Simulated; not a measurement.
# Li2B2O4, PBE: a self-consistent calculation at fixed positions

Program: an electronic-structure code (development build), plane waves with its own PAW datasets. The cell is strained, with displaced atoms. It was generated, and needn't be a real material.

## Input

Lengths are in Å, energies in eV and positions fractional. Keys for the starting density, mixing and convergence are left out.

```yaml
crystal:
  lattice:
    - [-0.041649, 4.165575, -0.000811]
    - [4.313562, -0.041649, 0.047528]
    - [2.099081, 2.062592, -3.330151]
  atoms:
    - { symbol: Li, position: [0.535685, 0.513919, 0.974833] }
    - { symbol: Li, position: [0.231139, 0.759717, 0.497952] }
    - { symbol: B, position: [0.005483, 0.991273, 0.006565] }
    - { symbol: B, position: [0.75249, 0.233303, 0.508975] }
    - { symbol: O, position: [0.373614, 0.281038, 0.733548] }
    - { symbol: O, position: [0.696296, 0.112367, 0.280318] }
    - { symbol: O, position: [0.889874, 0.972804, 0.726911] }
    - { symbol: O, position: [0.997377, 0.619071, 0.251316] }
kpoints:
  mp_grid: { grid: [5, 5, 5], shift: [0.0, 0.0, 0.0] }
magnetization:
  spin_polarized: false
scf:
  occupations: { method: fermi_dirac }
  lower_state_search: "off"
hamiltonian:
  pseudopotentials: { kind: paw }
  xc: pbe
basis:
  ecutwfc: 420
```

## Result

- Free energy: -2999.4076 eV per cell, -374.9260 eV per atom (its zero depends on the PAW datasets)
- Energy extrapolated to zero smearing: -2999.4076 eV per cell
- Valence electrons: 36
- k-points at the start of the run: 63
- Spin: not polarised

Electrons near each atom are the smooth valence density's integral over a sphere (radii in Å: Li 1.40, B 1.15, O 0.95). The spheres may overlap, only waves up to 11 Å⁻¹ are summed, and the values aren't ionic charges.

| Atom | Electrons |
|---|---|
| Li 1 | 3.42 |
| Li 2 | 3.69 |
| B 3 | 4.47 |
| B 4 | 5.12 |
| O 5 | 5.95 |
| O 6 | 5.95 |
| O 7 | 5.98 |
| O 8 | 5.98 |

Long-wave Fourier components of the smooth valence density, as the integral over the cell of the density times exp(-iG·r), in electrons:

| h k l | d, Å | Re | Im |
|---|---|---|---|
| 0 1 0 | 3.664 | 3.85 | -3.07 |
| 0 1 1 | 3.591 | 2.15 | 4.06 |
| 1 0 1 | 3.538 | 4.15 | -3.38 |
| 1 0 0 | 3.538 | 3.33 | 4.18 |
| 0 0 1 | 3.353 | -2.20 | 0.31 |
| 1 -1 0 | 3.026 | 0.55 | -1.66 |
| 1 1 1 | 2.967 | -0.41 | -0.05 |
| 1 -1 1 | 2.264 | 3.77 | 11.5 |
| 1 1 0 | 2.239 | 3.31 | 11.0 |
| 1 -1 -1 | 2.229 | 4.74 | -12.2 |
| 1 1 2 | 2.205 | 5.64 | -10.5 |
| 0 2 1 | 2.156 | -5.09 | -0.41 |
| 2 0 1 | 2.083 | -3.92 | -0.80 |
| 0 1 -1 | 2.003 | -4.68 | -2.49 |

This state isn't known to be the ground state.
